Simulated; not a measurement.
# Co2Cl4, PBE +U: a self-consistent calculation at fixed positions

Program: an electronic-structure code (development build), plane waves with its own PAW datasets. The cell is a known structure type with other elements put in, at an estimated volume. It was generated, and needn't be a real material.

## Input

Lengths are in Å, energies in eV and positions fractional. Keys for the starting density, mixing and convergence are left out.

```yaml
crystal:
  lattice:
    - [3.10242375, 1.79866727, 0.0]
    - [3.10242375, -1.79866727, 0.0]
    - [2.2882588, 0.0, -24.71367632]
  atoms:
    - { symbol: Co, position: [0.0, 0.0, 0.0], spin: -2.0 }
    - { symbol: Co, position: [0.0, 0.0, 0.5], spin: -2.0 }
    - { symbol: Cl, position: [0.6888, 0.6888, 0.43895] }
    - { symbol: Cl, position: [0.6888, 0.6888, 0.93895] }
    - { symbol: Cl, position: [0.3112, 0.3112, 0.06105] }
    - { symbol: Cl, position: [0.3112, 0.3112, 0.56105] }
kpoints:
  mp_grid: { grid: [6, 6, 1], shift: [0.0, 0.0, 0.5] }
magnetization:
  spin_polarized: true
scf:
  occupations: { method: fermi_dirac, width: 0.0353 }
hamiltonian:
  pseudopotentials: { kind: paw }
  xc: pbe
  hubbard:
    projectors: all-electron-ortho-atomic
    sites:
      - { species: Co, l: d, u_eff: 5.65 }
      - { species: Cl, l: p, u_eff: 0.0 }
    v: [{ species: [Co, Cl], l: [d, p], v: 0.48, r_cut: 3.074 }]
basis:
  ecutwfc: 420
```

## Result

- Free energy: -14571.6902 eV per cell, -2428.6150 eV per atom (its zero depends on the PAW datasets)
- Valence electrons: 62
- Spin: collinear
- Total spin moment of the cell: about -6.0 μB

Electrons near each atom are the smooth valence density's integral over a sphere (radii in Å: Co 1.39, Cl 1.28). The spheres may overlap, only waves up to 11 Å⁻¹ are summed, and the values aren't ionic charges. The spin moments are the program's own, from other spheres that don't overlap.

| Atom | Electrons | Spin moment, μB |
|---|---|---|
| Co 1 | 15.81 | -2.72 |
| Co 2 | 15.81 | -2.72 |
| Cl 3 | 6.20 | -0.09 |
| Cl 4 | 6.20 | -0.09 |
| Cl 5 | 6.20 | -0.09 |
| Cl 6 | 6.20 | -0.09 |

Long-wave Fourier components of the smooth valence density, as its integral over the cell times exp(-iG·r), in electrons:

| h k l | d, Å | Re | Im |
|---|---|---|---|
| 0 0 2 | 12.357 | 52.4 | 0.00 |
| 0 0 4 | 6.178 | 31.7 | 0.00 |
| 0 0 6 | 4.119 | 15.2 | 0.00 |
| 0 1 0 | 3.109 | 19.6 | 0.00 |
| 1 0 0 | 3.109 | 19.6 | 0.00 |
| 1 1 0 | 3.089 | 14.6 | 0.00 |
| 0 0 8 | 3.089 | 10.7 | 0.00 |
| 1 1 2 | 3.064 | 24.4 | 0.00 |
| 0 1 2 | 3.049 | 11.8 | 0.00 |
| 1 0 2 | 3.049 | 11.8 | 0.00 |
| 0 1 -2 | 2.982 | 29.7 | 0.00 |
| 1 0 -2 | 2.982 | 29.7 | 0.00 |
| 1 1 -2 | 2.934 | 10.9 | 0.00 |
| 1 1 4 | 2.871 | 32.9 | 0.00 |

This state isn't known to be the ground state.
